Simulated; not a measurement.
# ScSb, PBE: a self-consistent calculation at fixed positions

Program: an electronic-structure code (development build), plane waves with its own PAW datasets. The cell is a known structure type with other elements put in, at an estimated volume. It was generated, and needn't be a real material.

## Input

Lengths are in Å, energies in eV and positions fractional. Keys for the starting density, mixing and convergence are left out.

```yaml
crystal:
  lattice:
    - [0.0, 2.987258, 2.987258]
    - [2.987258, 0.0, 2.987258]
    - [2.987258, 2.987258, 0.0]
  atoms:
    - { symbol: Sc, position: [0.5, 0.5, 0.5] }
    - { symbol: Sb, position: [0.0, 0.0, 0.0] }
kpoints:
  mp_grid: { grid: [5, 5, 5], shift: [0.0, 0.0, 0.0] }
magnetization:
  spin_polarized: false
scf:
  occupations: { method: fermi_dirac }
  lower_state_search: "off"
hamiltonian:
  pseudopotentials: { kind: paw }
  xc: pbe
basis:
  ecutwfc: 420
```

## Result

- Free energy: -8622.1720 eV per cell, -4311.0860 eV per atom (its zero depends on the PAW datasets)
- Energy extrapolated to zero smearing: -8622.1645 eV per cell
- Valence electrons: 26
- k-points at the start of the run: 10
- Spin: not polarised

Electrons near each atom are the smooth valence density's integral over a sphere (radii in Å: Sc 1.40, Sb 1.40). The spheres may overlap, only waves up to 11 Å⁻¹ are summed, and the values aren't ionic charges.

| Atom | Electrons |
|---|---|
| Sc 1 | 9.40 |
| Sb 2 | 13.28 |

Long-wave Fourier components of the smooth valence density, as its integral over the cell times exp(-iG·r), in electrons:

| h k l | d, Å | Re | Im |
|---|---|---|---|
| 0 1 0 | 3.449 | 2.97 | 0.00 |
| 1 0 0 | 3.449 | 2.97 | 0.00 |
| 1 1 1 | 3.449 | 2.97 | 0.00 |
| 0 0 1 | 3.449 | 2.97 | 0.00 |
| 0 1 1 | 2.987 | 15.1 | 0.00 |
| 1 0 1 | 2.987 | 15.1 | 0.00 |
| 1 1 0 | 2.987 | 15.1 | 0.00 |
| 1 1 2 | 2.112 | 10.6 | 0.00 |
| 1 -1 0 | 2.112 | 10.6 | 0.00 |
| 0 1 -1 | 2.112 | 10.6 | 0.00 |
| 1 0 -1 | 2.112 | 10.6 | 0.00 |
| 1 2 1 | 2.112 | 10.6 | 0.00 |
| 2 1 1 | 2.112 | 10.6 | 0.00 |
| 0 2 1 | 1.801 | 1.55 | 0.00 |

This state isn't known to be the ground state.
